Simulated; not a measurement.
# Sm2B2Pd6, PBE: a self-consistent calculation at fixed positions

Program: an electronic-structure code (development build), plane waves with its own PAW datasets. The cell matches entry 1511297 of the Crystallography Open Database, at 0.969 times its volume per atom.

## Input

Lengths are in Å, energies in eV and positions fractional. Keys for the starting density, mixing and convergence are left out.

```yaml
crystal:
  lattice:
    - [4.1121379, 0.0, 4.1121379]
    - [0.0, 4.1121379, 0.0]
    - [4.1121379, 0.0, -4.1121379]
  atoms:
    - { symbol: Sm, position: [0.0, 0.0, 0.0], spin: 5.0 }
    - { symbol: Sm, position: [0.5, 0.0, 0.5], spin: -5.0 }
    - { symbol: B, position: [0.0, 0.5, 0.5] }
    - { symbol: B, position: [0.5, 0.5, 0.0] }
    - { symbol: Pd, position: [0.25, 0.5, 0.75], spin: 1.0 }
    - { symbol: Pd, position: [0.75, 0.5, 0.25], spin: -1.0 }
    - { symbol: Pd, position: [0.0, 0.0, 0.5], spin: 1.0 }
    - { symbol: Pd, position: [0.5, 0.0, 0.0], spin: -1.0 }
    - { symbol: Pd, position: [0.25, 0.5, 0.25], spin: 1.0 }
    - { symbol: Pd, position: [0.75, 0.5, 0.75], spin: -1.0 }
kpoints:
  mp_grid: { grid: [3, 5, 3], shift: [0.0, 0.5, 0.0] }
magnetization:
  spin_polarized: true
scf:
  occupations: { method: fermi_dirac, width: 0.0226 }
hamiltonian:
  pseudopotentials: { kind: paw }
  xc: pbe
basis:
  ecutwfc: 420
```

## Result

- Free energy: -58640.6038 eV per cell, -5864.0604 eV per atom (its zero depends on the PAW datasets)
- Energy extrapolated to zero smearing: -58640.5832 eV per cell
- Valence electrons: 146
- k-points at the start of the run: 23 (the crystal's symmetry wasn't imposed)
- Spin: collinear
- Total spin moment of the cell: about 0.0 μB

Electrons near each atom are the smooth valence density's integral over a sphere (radii in Å: Sm 1.40, B 1.15, Pd 1.40). The spheres may overlap, only waves up to 11 Å⁻¹ are summed, and the values aren't ionic charges. The spin moments are the program's own, from other spheres that don't overlap.

| Atom | Electrons | Spin moment, μB |
|---|---|---|
| Sm 1 | 14.00 | 5.47 |
| Sm 2 | 14.00 | -5.47 |
| B 3 | 3.54 | 0.00 |
| B 4 | 3.54 | 0.00 |
| Pd 5 | 17.75 | 0.00 |
| Pd 6 | 17.75 | 0.00 |
| Pd 7 | 17.76 | 0.00 |
| Pd 8 | 17.76 | 0.00 |
| Pd 9 | 17.75 | 0.00 |
| Pd 10 | 17.75 | 0.00 |

Long-wave Fourier components of the smooth valence density, as its integral over the cell times exp(-iG·r), in electrons:

| h k l | d, Å | Re | Im |
|---|---|---|---|
| 0 1 0 | 4.112 | -9.76 | 0.00 |
| 1 0 1 | 4.112 | -9.77 | 0.00 |
| 1 0 -1 | 4.112 | -9.78 | 0.00 |
| 0 0 2 | 2.908 | -3.18 | 0.00 |
| 1 1 1 | 2.908 | -3.17 | 0.00 |
| 1 1 -1 | 2.908 | -3.17 | 0.00 |
| 1 -1 1 | 2.908 | -3.17 | 0.00 |
| 1 -1 -1 | 2.908 | -3.17 | 0.00 |
| 2 0 0 | 2.908 | -3.18 | 0.00 |
| 0 1 2 | 2.374 | 67.3 | 0.00 |
| 0 1 -2 | 2.374 | 67.3 | 0.00 |
| 2 1 0 | 2.374 | 67.3 | 0.00 |
| 2 -1 0 | 2.374 | 67.3 | 0.00 |
| 0 2 0 | 2.056 | 57.9 | 0.00 |

This state isn't known to be the ground state. An open f shell has many self-consistent states, and a run often ends in a higher one.
